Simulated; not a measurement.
# Ba3Si2Ge2, r2SCAN: a self-consistent calculation at fixed positions

Program: an electronic-structure code (development build), plane waves with its own PAW datasets. The cell is a known structure type with other elements put in, at an estimated volume, with no exact symmetry. It was generated, and needn't be a real material.

## Input

Lengths are in Å, energies in eV and positions fractional. Keys for the starting density, mixing and convergence are left out.

```yaml
crystal:
  lattice:
    - [-0.16789466, -0.01254363, 5.1360622]
    - [4.32389317, 0.05121425, -0.13891547]
    - [2.36509681, 10.26714923, -2.66164508]
  atoms:
    - { symbol: Ba, position: [0.981153, 0.44349, 0.012771] }
    - { symbol: Si, position: [0.361626, 0.600544, 0.756317] }
    - { symbol: Si, position: [0.698261, 0.340234, 0.278613] }
    - { symbol: Ge, position: [0.480932, 0.976072, 0.905637] }
    - { symbol: Ge, position: [0.564977, 0.89012, 0.113723] }
    - { symbol: Ba, position: [0.217029, 0.828611, 0.389845] }
    - { symbol: Ba, position: [0.787141, 0.143022, 0.670534] }
kpoints:
  mp_grid: { grid: [4, 4, 2], shift: [0.5, 0.5, 0.0] }
magnetization:
  spin_polarized: false
scf:
  occupations: { method: fermi_dirac, width: 0.019 }
  lower_state_search: "off"
hamiltonian:
  pseudopotentials: { kind: paw }
  xc: r2scan
basis:
  ecutwfc: 500
```

## Result

- Free energy: -27779.3303 eV per cell, -3968.4758 eV per atom (its zero depends on the PAW datasets)
- Energy extrapolated to zero smearing: -27779.3267 eV per cell
- Valence electrons: 66
- k-points at the start of the run: 16
- Spin: not polarised

Electrons near each atom are the smooth valence density's integral over a sphere (radii in Å: Ba 1.40, Si 1.40, Ge 1.40). The spheres may overlap, only waves up to 11 Å⁻¹ are summed, and the values aren't ionic charges.

| Atom | Electrons |
|---|---|
| Ba 1 | 7.39 |
| Si 2 | 3.09 |
| Si 3 | 2.98 |
| Ge 4 | 13.23 |
| Ge 5 | 13.13 |
| Ba 6 | 7.35 |
| Ba 7 | 7.39 |

Long-wave Fourier components of the smooth valence density, as its integral over the cell times exp(-iG·r), in electrons:

| h k l | d, Å | Re | Im |
|---|---|---|---|
| 0 0 1 | 10.233 | 18.7 | 0.17 |
| 0 0 2 | 5.117 | 4.99 | 0.28 |
| 1 0 -1 | 4.979 | -12.4 | 4.87 |
| 1 0 0 | 4.970 | -16.2 | 4.57 |
| 0 1 1 | 4.243 | 14.7 | 5.41 |
| 0 1 0 | 4.204 | 17.9 | 7.02 |
| 1 0 -2 | 4.106 | -13.5 | -1.98 |
| 1 0 1 | 4.092 | -13.8 | 3.80 |
| 0 1 2 | 3.686 | 0.56 | 4.69 |
| 0 1 -1 | 3.610 | 1.28 | 2.40 |
| 1 -1 -1 | 3.413 | -11.1 | 10.6 |
| 0 0 3 | 3.411 | 3.37 | -3.87 |
| 1 -1 -2 | 3.258 | -21.0 | 5.21 |
| 1 -1 0 | 3.217 | -24.6 | 11.1 |

This state isn't known to be the ground state.
